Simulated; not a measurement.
# Ru2F4Sr2H2Ge2Ga2, PBEsol: a self-consistent calculation at fixed positions

Program: an electronic-structure code (development build), plane waves with its own PAW datasets. The cell is a stack of two films. It was generated, and needn't be a real material.

## Input

Lengths are in Å, energies in eV and positions fractional. Keys for the starting density, mixing and convergence are left out.

```yaml
crystal:
  lattice:
    - [4.294865, 0.00012, -0.023864]
    - [-2.147325, 3.865534, -0.015697]
    - [-0.081497, -0.1055, 14.637844]
  atoms:
    - { symbol: Ru, position: [0.503899, 0.068525, 0.105218] }
    - { symbol: Ru, position: [0.00095, 0.599642, 0.251062] }
    - { symbol: F, position: [0.039898, 0.191715, 0.010729] }
    - { symbol: F, position: [0.045844, 0.115631, 0.200085] }
    - { symbol: F, position: [0.010439, 0.621423, 0.08175] }
    - { symbol: F, position: [0.569085, 0.670905, 0.151032] }
    - { symbol: Sr, position: [0.188721, 0.429283, 0.385533] }
    - { symbol: Sr, position: [0.242692, 0.384161, 0.723237] }
    - { symbol: H, position: [0.827359, 0.692207, 0.35901] }
    - { symbol: H, position: [0.879126, 0.67985, 0.708089] }
    - { symbol: Ge, position: [0.613473, 0.12186, 0.5461] }
    - { symbol: Ge, position: [0.512377, 0.052351, 0.865391] }
    - { symbol: Ga, position: [0.921158, 0.695568, 0.584348] }
    - { symbol: Ga, position: [0.886104, 0.704217, 0.915748] }
kpoints:
  mp_grid: { grid: [5, 5, 2], shift: [0.5, 0.0, 0.5] }
magnetization:
  spin_polarized: false
scf:
  occupations: { method: fermi_dirac, width: 0.0485 }
  lower_state_search: "off"
hamiltonian:
  pseudopotentials: { kind: paw }
  xc: pbesol
basis:
  ecutwfc: 420
```

## Result

- Free energy: -37835.4822 eV per cell, -2702.5344 eV per atom (its zero depends on the PAW datasets)
- Energy extrapolated to zero smearing: -37835.4253 eV per cell
- Valence electrons: 136
- k-points at the start of the run: 25
- Spin: not polarised

Electrons near each atom are the smooth valence density's integral over a sphere (radii in Å: Ru 1.40, F 0.96, Sr 1.40, H 0.66, Ge 1.40, Ga 1.40). The spheres may overlap, only waves up to 11 Å⁻¹ are summed, and the values aren't ionic charges.

| Atom | Electrons |
|---|---|
| Ru 1 | 14.56 |
| Ru 2 | 14.88 |
| F 3 | 6.57 |
| F 4 | 6.60 |
| F 5 | 6.64 |
| F 6 | 6.63 |
| Sr 7 | 8.28 |
| Sr 8 | 8.07 |
| H 9 | 0.62 |
| H 10 | 0.63 |
| Ge 11 | 12.95 |
| Ge 12 | 12.83 |
| Ga 13 | 12.15 |
| Ga 14 | 11.77 |

Long-wave Fourier components of the smooth valence density, as its integral over the cell times exp(-iG·r), in electrons:

| h k l | d, Å | Re | Im |
|---|---|---|---|
| 0 0 1 | 14.636 | 17.6 | -10.9 |
| 0 0 2 | 7.318 | 4.79 | -19.0 |
| 0 0 3 | 4.879 | -18.4 | 20.4 |
| 0 1 0 | 3.865 | 2.02 | 4.95 |
| 1 -1 0 | 3.754 | -21.4 | -17.3 |
| 1 0 0 | 3.754 | 13.0 | 8.53 |
| 0 1 -1 | 3.751 | 7.88 | -5.99 |
| 0 1 1 | 3.724 | 13.9 | 11.8 |
| 0 0 4 | 3.659 | -16.2 | -10.3 |
| 1 0 -1 | 3.651 | 4.24 | 10.5 |
| 1 -1 -1 | 3.639 | -5.47 | -7.46 |
| 1 -1 1 | 3.634 | 6.41 | -0.26 |
| 1 0 1 | 3.622 | -7.71 | -12.7 |
| 0 1 -2 | 3.438 | 13.2 | 0.10 |

This state isn't known to be the ground state.
